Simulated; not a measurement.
# RuHo, PBE +U with spin-orbit coupling: a self-consistent calculation at fixed positions

Program: an electronic-structure code (development build), plane waves with its own PAW datasets. The cell is a known structure type with other elements put in, then strained and with its atoms displaced. It was generated, and needn't be a real material.

## Input

Lengths are in Å, energies in eV and positions fractional. Keys for the starting density, mixing and convergence are left out.

```yaml
crystal:
  lattice:
    - [3.558255, -0.029678, 0.004312]
    - [-0.029678, 3.416891, 0.069683]
    - [0.004312, 0.069683, 3.524252]
  atoms:
    - { symbol: Ru, position: [0.502195, 0.473815, 0.473205] }
    - { symbol: Ho, position: [0.01275, 0.998041, 0.016769] }
kpoints:
  mp_grid: { grid: [5, 5, 5], shift: [0.0, 0.0, 0.0] }
magnetization:
  noncollinear: true
  spin_orbit: true
scf:
  occupations: { method: fermi_dirac }
hamiltonian:
  pseudopotentials: { kind: paw_fr }
  xc: pbe
  hubbard:
    projectors: all-electron-ortho-atomic
    sites: [{ species: Ru, l: d, u_eff: 4.37 }]
basis:
  ecutwfc: 420
```

## Result

- Free energy: -17207.2853 eV per cell, -8603.6426 eV per atom (its zero depends on the PAW datasets)
- Energy extrapolated to zero smearing: -17207.0333 eV per cell
- Valence electrons: 37
- k-points at the start of the run: 63
- Spin: spinor wavefunctions, with every site's spin moment under 0.01 μB

Electrons near each atom are the smooth valence density's integral over a sphere (radii in Å: Ru 1.40, Ho 1.40). The spheres may overlap, only waves up to 11 Å⁻¹ are summed, and the values aren't ionic charges.

| Atom | Electrons |
|---|---|
| Ru 1 | 15.02 |
| Ho 2 | 18.96 |

Eigenvalues of the Hubbard occupation matrices (spin and orbital together):

- Ru 1 4d: 0.54 0.54 0.54 0.54 0.89 0.89 0.90 0.90 0.90 0.90

Long-wave Fourier components of the smooth valence density, as its integral over the cell times exp(-iG·r), in electrons:

| h k l | d, Å | Re | Im |
|---|---|---|---|
| 1 0 0 | 3.558 | 3.82 | -1.05 |
| 0 0 1 | 3.522 | 3.94 | -3.45 |
| 0 1 0 | 3.414 | 3.99 | -1.60 |
| 1 0 1 | 2.507 | 19.5 | -0.93 |
| 0 1 1 | 2.502 | 19.3 | 1.54 |
| 1 0 -1 | 2.499 | 19.6 | -1.15 |
| 1 -1 0 | 2.485 | 19.4 | -2.48 |
| 1 1 0 | 2.443 | 19.2 | 0.39 |
| 0 1 -1 | 2.404 | 18.9 | 1.30 |
| 1 -1 -1 | 2.057 | 3.98 | 2.19 |
| 1 1 1 | 2.037 | 3.76 | -3.52 |
| 1 -1 1 | 2.005 | 3.39 | -1.79 |
| 1 1 -1 | 1.979 | 3.55 | 0.45 |
| 2 0 0 | 1.779 | 12.5 | -1.40 |

A later search on this cell and these settings reached a lower state, so the state above isn't the ground state. An open f shell has many self-consistent states, and a run often ends in a higher one.
